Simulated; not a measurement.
# Na2Se4Nb2, PBE: a self-consistent calculation at fixed positions

Program: an electronic-structure code (development build), plane waves with its own PAW datasets. The cell is a known structure type with other elements put in, at an estimated volume. It was generated, and needn't be a real material.

## Input

Lengths are in Å, energies in eV and positions fractional. Keys for the starting density, mixing and convergence are left out.

```yaml
crystal:
  lattice:
    - [3.300437, 0.0, 0.0]
    - [-1.650219, 2.858264, 0.0]
    - [0.0, 0.0, 16.160761]
  atoms:
    - { symbol: Na, position: [0.0, 0.0, 0.0] }
    - { symbol: Na, position: [0.0, 0.0, 0.5] }
    - { symbol: Se, position: [0.3333, 0.6667, 0.152] }
    - { symbol: Se, position: [0.6666, 0.3333, 0.652] }
    - { symbol: Se, position: [0.3333, 0.6667, 0.348] }
    - { symbol: Se, position: [0.6667, 0.3334, 0.848] }
    - { symbol: Nb, position: [0.0, 0.0, 0.25], spin: 1.0 }
    - { symbol: Nb, position: [0.0, 0.0, 0.75], spin: 1.0 }
kpoints:
  mp_grid: { grid: [6, 6, 2], shift: [0.0, 0.0, 0.0] }
magnetization:
  spin_polarized: true
scf:
  occupations: { method: fermi_dirac, width: 0.1461 }
hamiltonian:
  pseudopotentials: { kind: paw }
  xc: pbe
basis:
  ecutwfc: 420
```

## Result

- Free energy: -33959.9720 eV per cell, -4244.9965 eV per atom (its zero depends on the PAW datasets)
- Energy extrapolated to zero smearing: -33959.9385 eV per cell
- Valence electrons: 108
- k-points at the start of the run: 26
- Spin: collinear, with every site's spin moment under 0.01 μB

Electrons near each atom are the smooth valence density's integral over a sphere (radii in Å: Na 1.40, Se 1.40, Nb 1.40). The spheres may overlap, only waves up to 11 Å⁻¹ are summed, and the values aren't ionic charges.

| Atom | Electrons |
|---|---|
| Na 1 | 8.28 |
| Na 2 | 8.28 |
| Se 3 | 15.41 |
| Se 4 | 15.41 |
| Se 5 | 15.41 |
| Se 6 | 15.41 |
| Nb 7 | 11.83 |
| Nb 8 | 11.83 |

Long-wave Fourier components of the smooth valence density, as its integral over the cell times exp(-iG·r), in electrons:

| h k l | d, Å | Re | Im |
|---|---|---|---|
| 0 0 2 | 8.080 | -26.8 | 0.00 |
| 0 0 4 | 4.040 | -7.46 | 0.00 |
| 1 0 0 | 2.858 | 4.81 | 0.00 |
| 0 1 0 | 2.858 | 4.81 | 0.00 |
| 1 -1 0 | 2.858 | 4.81 | -0.01 |
| 0 1 1 | 2.815 | 29.5 | 0.00 |
| 0 1 -1 | 2.815 | -29.5 | 0.01 |
| 1 0 1 | 2.815 | -29.5 | 0.00 |
| 1 0 -1 | 2.815 | 29.5 | 0.01 |
| 1 -1 1 | 2.815 | 29.5 | 0.01 |
| 1 -1 -1 | 2.815 | -29.5 | -0.01 |
| 0 1 2 | 2.695 | 7.44 | -0.01 |
| 0 1 -2 | 2.695 | 7.45 | 0.00 |
| 1 0 2 | 2.695 | 7.44 | 0.01 |

This state isn't known to be the ground state.
